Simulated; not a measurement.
# Ga8Pt8Mn8, a composed functional: a self-consistent calculation at fixed positions

Program: an electronic-structure code (development build), plane waves with its own PAW datasets. The cell is strained, with displaced atoms. It was generated, and needn't be a real material.

## Input

Lengths are in Å, energies in eV and positions fractional. Keys for the starting density, mixing and convergence are left out.

```yaml
crystal:
  lattice:
    - [6.628015, 3.872927, -0.096926]
    - [-4.233223, 7.424638, 0.080395]
    - [-0.088332, 0.008802, 5.628354]
  atoms:
    - { symbol: Ga, position: [0.171658, 0.246312, 0.746691] }
    - { symbol: Ga, position: [0.182864, 0.783049, 0.767785] }
    - { symbol: Ga, position: [0.65956, 0.006434, 0.746838] }
    - { symbol: Ga, position: [0.642553, 0.497066, 0.763529] }
    - { symbol: Ga, position: [0.322732, 0.988762, 0.19976] }
    - { symbol: Ga, position: [0.341532, 0.479626, 0.259165] }
    - { symbol: Ga, position: [0.821473, 0.244659, 0.310862] }
    - { symbol: Ga, position: [0.821441, 0.729673, 0.246264] }
    - { symbol: Pt, position: [0.167422, 0.234014, 0.259678] }
    - { symbol: Pt, position: [0.18981, 0.755115, 0.283671] }
    - { symbol: Pt, position: [0.690192, 0.972928, 0.256764] }
    - { symbol: Pt, position: [0.664182, 0.486609, 0.215301] }
    - { symbol: Pt, position: [0.317803, 0.974013, 0.77449] }
    - { symbol: Pt, position: [0.318596, 0.496865, 0.74458] }
    - { symbol: Pt, position: [0.820073, 0.242478, 0.72368] }
    - { symbol: Pt, position: [0.853066, 0.745039, 0.711359] }
    - { symbol: Mn, position: [0.003468, 0.001599, 0.048959] }
    - { symbol: Mn, position: [0.994853, 0.519915, 0.022412] }
    - { symbol: Mn, position: [0.508594, 0.244165, 0.997197] }
    - { symbol: Mn, position: [0.500351, 0.744664, 0.011451] }
    - { symbol: Mn, position: [0.995833, 0.031222, 0.465112] }
    - { symbol: Mn, position: [0.017844, 0.50663, 0.491668] }
    - { symbol: Mn, position: [0.512593, 0.223417, 0.515107] }
    - { symbol: Mn, position: [0.475424, 0.764349, 0.526971] }
kpoints:
  mp_grid: { grid: [3, 2, 3], shift: [0.5, 0.0, 0.5] }
magnetization:
  spin_polarized: false
scf:
  occupations: { method: fermi_dirac }
  lower_state_search: "off"
hamiltonian:
  pseudopotentials: { kind: paw }
  xc: { exchange: { slater: 0.15, pbe: 0.85 }, correlation: lyp }
basis:
  ecutwfc: 420
```

## Result

- Free energy: -160847.6350 eV per cell, -6701.9848 eV per atom (its zero depends on the PAW datasets)
- Energy extrapolated to zero smearing: -160846.8211 eV per cell
- Valence electrons: 368
- k-points at the start of the run: 10
- Spin: not polarised

Electrons near each atom are the smooth valence density's integral over a sphere (radii in Å: Ga 1.40, Pt 1.40, Mn 1.40). The spheres may overlap, only waves up to 11 Å⁻¹ are summed, and the values aren't ionic charges.

| Atom | Electrons |
|---|---|
| Ga 1 | 12.23 |
| Ga 2 | 13.34 |
| Ga 3 | 12.33 |
| Ga 4 | 12.26 |
| Ga 5 | 12.65 |
| Ga 6 | 12.25 |
| Ga 7 | 12.60 |
| Ga 8 | 12.50 |
| Pt 9 | 17.14 |
| Pt 10 | 17.13 |
| Pt 11 | 17.11 |
| Pt 12 | 17.20 |
| Pt 13 | 17.64 |
| Pt 14 | 17.07 |
| Pt 15 | 17.19 |
| Pt 16 | 17.00 |
| Mn 17 | 14.45 |
| Mn 18 | 14.25 |
| Mn 19 | 14.27 |
| Mn 20 | 14.35 |
| Mn 21 | 14.65 |
| Mn 22 | 14.30 |
| Mn 23 | 14.36 |
| Mn 24 | 14.40 |

Long-wave Fourier components of the smooth valence density, as the integral over the cell of the density times exp(-iG·r), in electrons:

| h k l | d, Å | Re | Im |
|---|---|---|---|
| 0 1 0 | 8.545 | 7.36 | 1.75 |
| 1 0 0 | 7.674 | -1.68 | -4.67 |
| 1 1 0 | 5.741 | 10.2 | -3.67 |
| 1 -1 0 | 5.679 | -4.74 | -1.71 |
| 0 0 1 | 5.626 | -5.44 | -5.54 |
| 0 1 1 | 4.740 | -1.32 | 4.30 |
| 0 1 -1 | 4.659 | -1.40 | 8.02 |
| 1 0 -1 | 4.594 | -14.8 | 6.36 |
| 1 0 1 | 4.483 | -5.80 | -14.8 |
| 0 2 0 | 4.272 | -1.03 | -0.59 |
| 1 -1 -1 | 4.061 | 5.63 | -4.00 |
| 1 1 -1 | 4.032 | 0.87 | -8.55 |
| 1 1 1 | 4.005 | -6.11 | -8.17 |
| 1 -1 1 | 3.935 | 10.1 | -27.2 |

This state isn't known to be the ground state. Spin polarisation was switched off, and a magnetic state may lie much lower.
